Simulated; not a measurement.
# Cs2F2, PBE: a self-consistent calculation at fixed positions

Program: an electronic-structure code (development build), plane waves with its own PAW datasets. The cell is disordered. It was generated, and needn't be a real material.

## Input

Lengths are in Å, energies in eV and positions fractional. Keys for the starting density, mixing and convergence are left out.

```yaml
crystal:
  lattice:
    - [4.856765, -0.403929, 0.477736]
    - [0.26839, 4.898065, -0.824966]
    - [0.795884, 0.772655, 5.094631]
  atoms:
    - { symbol: Cs, position: [0.189078, 0.113155, 0.707771] }
    - { symbol: Cs, position: [0.887295, 0.601014, 0.275156] }
    - { symbol: F, position: [0.643078, 0.089755, 0.269648] }
    - { symbol: F, position: [0.367301, 0.205755, 0.167131] }
kpoints:
  mp_grid: { grid: [4, 4, 4], shift: [0.5, 0.5, 0.0] }
magnetization:
  spin_polarized: false
scf:
  occupations: { method: fermi_dirac }
  lower_state_search: "off"
hamiltonian:
  pseudopotentials: { kind: paw }
  xc: pbe
basis:
  ecutwfc: 420
```

## Result

- Free energy: -12958.4521 eV per cell, -3239.6130 eV per atom (its zero depends on the PAW datasets)
- Energy extrapolated to zero smearing: -12958.4264 eV per cell
- Valence electrons: 32
- k-points at the start of the run: 32
- Spin: not polarised

Electrons near each atom are the smooth valence density's integral over a sphere (radii in Å: Cs 1.40, F 0.96). The spheres may overlap, only waves up to 11 Å⁻¹ are summed, and the values aren't ionic charges.

| Atom | Electrons |
|---|---|
| Cs 1 | 6.71 |
| Cs 2 | 6.71 |
| F 3 | 6.71 |
| F 4 | 6.70 |

Long-wave Fourier components of the smooth valence density, as the integral over the cell of the density times exp(-iG·r), in electrons:

| h k l | d, Å | Re | Im |
|---|---|---|---|
| 0 0 1 | 5.069 | 0.05 | -12.6 |
| 0 1 0 | 4.970 | 7.24 | -10.3 |
| 1 0 0 | 4.756 | -2.06 | -1.28 |
| 1 0 1 | 3.962 | 5.33 | 3.27 |
| 0 1 1 | 3.553 | -3.43 | -2.52 |
| 0 1 -1 | 3.544 | 3.16 | -1.89 |
| 1 -1 0 | 3.513 | 0.26 | -8.64 |
| 1 1 0 | 3.364 | -10.7 | 4.67 |
| 1 -1 1 | 3.151 | -2.34 | 4.49 |
| 1 0 -1 | 3.122 | -7.95 | -7.73 |
| 1 1 1 | 3.048 | 8.60 | 8.37 |
| 1 -1 -1 | 2.680 | 4.77 | -6.65 |
| 1 1 -1 | 2.609 | -10.4 | -4.88 |
| 0 0 2 | 2.534 | -10.7 | -3.41 |

This state isn't known to be the ground state.
